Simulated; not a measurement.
# BaCu2B2O8, r2SCAN: a self-consistent calculation at fixed positions

Program: an electronic-structure code (development build), plane waves with its own PAW datasets. The cell is a known structure type with other elements put in, at an estimated volume. It was generated, and needn't be a real material.

## Input

Lengths are in Å, energies in eV and positions fractional. Keys for the starting density, mixing and convergence are left out.

```yaml
crystal:
  lattice:
    - [2.3345365, 4.04353448, 0.0]
    - [-2.3345365, 4.04353448, 0.0]
    - [-2.3345365, 1.34784113, 7.53787619]
  atoms:
    - { symbol: Ba, position: [0.5, 0.0, 0.5] }
    - { symbol: Cu, position: [0.33117, 0.33766, 0.99351] }
    - { symbol: Cu, position: [0.66883, 0.66234, 0.00649] }
    - { symbol: B, position: [0.07358, 0.85284, 0.22074] }
    - { symbol: B, position: [0.92642, 0.14716, 0.77926] }
    - { symbol: O, position: [0.138, 0.724, 0.414] }
    - { symbol: O, position: [0.862, 0.276, 0.586] }
    - { symbol: O, position: [0.06129, 0.20042, 0.15537] }
    - { symbol: O, position: [0.73829, 0.90592, 0.15537] }
    - { symbol: O, position: [0.35579, 0.58292, 0.15537] }
    - { symbol: O, position: [0.93871, 0.79958, 0.84463] }
    - { symbol: O, position: [0.26171, 0.09408, 0.84463] }
    - { symbol: O, position: [0.64421, 0.41708, 0.84463] }
kpoints:
  mp_grid: { grid: [5, 5, 3], shift: [0.0, 0.0, 0.0] }
magnetization:
  spin_polarized: false
scf:
  occupations: { method: fermi_dirac }
  lower_state_search: "off"
hamiltonian:
  pseudopotentials: { kind: paw }
  xc: r2scan
basis:
  ecutwfc: 500
```

## Result

- Free energy: -24087.7310 eV per cell, -1852.9024 eV per atom (its zero depends on the PAW datasets)
- Energy extrapolated to zero smearing: -24087.5674 eV per cell
- Valence electrons: 102
- k-points at the start of the run: 38
- Spin: not polarised

Electrons near each atom are the smooth valence density's integral over a sphere (radii in Å: Ba 1.40, Cu 1.40, B 1.15, O 0.95). The spheres may overlap, only waves up to 11 Å⁻¹ are summed, and the values aren't ionic charges.

| Atom | Electrons |
|---|---|
| Ba 1 | 7.36 |
| Cu 2 | 19.18 |
| Cu 3 | 19.18 |
| B 4 | 4.60 |
| B 5 | 4.60 |
| O 6 | 5.70 |
| O 7 | 5.70 |
| O 8 | 5.72 |
| O 9 | 5.72 |
| O 10 | 5.72 |
| O 11 | 5.72 |
| O 12 | 5.72 |
| O 13 | 5.72 |

Long-wave Fourier components of the smooth valence density, as its integral over the cell times exp(-iG·r), in electrons:

| h k l | d, Å | Re | Im |
|---|---|---|---|
| 0 0 1 | 7.538 | 38.0 | 0.00 |
| 0 1 1 | 3.980 | -8.66 | 0.00 |
| 1 0 0 | 3.980 | -8.66 | 0.00 |
| 1 1 0 | 3.980 | -8.66 | 0.00 |
| 0 1 0 | 3.807 | -8.59 | 0.00 |
| 1 0 -1 | 3.807 | -8.59 | 0.00 |
| 1 1 1 | 3.807 | -8.59 | 0.00 |
| 0 0 2 | 3.769 | 26.7 | 0.00 |
| 0 1 2 | 3.289 | -19.2 | 0.00 |
| 1 0 1 | 3.289 | -19.2 | 0.00 |
| 1 1 -1 | 3.289 | -19.2 | 0.00 |
| 0 1 -1 | 3.014 | -23.7 | 0.00 |
| 1 0 -2 | 3.014 | -23.7 | 0.00 |
| 1 1 2 | 3.014 | -23.7 | 0.00 |

This state isn't known to be the ground state.
